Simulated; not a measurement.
# K2Zn2Sb2, RPBE: a self-consistent calculation at fixed positions

Program: an electronic-structure code (development build), plane waves with its own PAW datasets. The cell is a slab in vacuum. It was generated, and needn't be a real material.

## Input

Lengths are in Å, energies in eV and positions fractional. Keys for the starting density, mixing and convergence are left out.

```yaml
crystal:
  lattice:
    - [4.509207, 0.0, 0.0]
    - [0.184368, -10.049425, 0.0]
    - [0.0, 0.0, 19.51897342]
  atoms:
    - { symbol: K, position: [0.881325, 0.0008, 0.43547372] }
    - { symbol: K, position: [0.920214, 0.497075, 0.44244017] }
    - { symbol: Zn, position: [0.917682, 0.74649, 0.56452628] }
    - { symbol: Zn, position: [0.402562, 0.269515, 0.50476825] }
    - { symbol: Sb, position: [0.915918, 0.251944, 0.56234384] }
    - { symbol: Sb, position: [0.388721, 0.745572, 0.50045866] }
kpoints:
  mp_grid: { grid: [4, 2, 1], shift: [0.0, 0.0, 0.0] }
magnetization:
  spin_polarized: false
scf:
  occupations: { method: fermi_dirac }
  lower_state_search: "off"
hamiltonian:
  pseudopotentials: { kind: paw }
  xc: rpbe
efield:
  axis: 3
  dipole_correction: true
basis:
  ecutwfc: 420
```

## Result

- Free energy: -22718.9773 eV per cell, -3786.4962 eV per atom (its zero depends on the PAW datasets)
- Energy extrapolated to zero smearing: -22718.9453 eV per cell
- Valence electrons: 72
- k-points at the start of the run: 6
- Spin: not polarised

Electrons near each atom are the smooth valence density's integral over a sphere (radii in Å: K 1.40, Zn 1.40, Sb 1.40). The spheres may overlap, only waves up to 11 Å⁻¹ are summed, and the values aren't ionic charges.

| Atom | Electrons |
|---|---|
| K 1 | 7.82 |
| K 2 | 7.83 |
| Zn 3 | 11.07 |
| Zn 4 | 11.21 |
| Sb 5 | 13.14 |
| Sb 6 | 13.18 |

Long-wave Fourier components of the smooth valence density, as the integral over the cell of the density times exp(-iG·r), in electrons:

| h k l | d, Å | Re | Im |
|---|---|---|---|
| 0 0 1 | 19.519 | -67.7 | 4.30 |
| 0 1 0 | 10.049 | -2.25 | -0.12 |
| 0 0 2 | 9.759 | 55.9 | -7.71 |
| 0 1 1 | 8.935 | 3.51 | -0.58 |
| 0 1 -1 | 8.935 | 1.13 | 0.48 |
| 0 1 2 | 7.001 | -4.54 | 1.31 |
| 0 1 -2 | 7.001 | -0.42 | -0.39 |
| 0 0 3 | 6.506 | -39.7 | 9.57 |
| 0 1 3 | 5.462 | 5.07 | -1.73 |
| 0 1 -3 | 5.462 | 0.19 | -0.02 |
| 0 2 0 | 5.025 | -30.8 | 1.86 |
| 0 0 4 | 4.880 | 22.6 | -9.73 |
| 0 2 1 | 4.866 | 29.7 | -15.7 |
| 0 2 -1 | 4.866 | 29.7 | 12.0 |

This state isn't known to be the ground state.
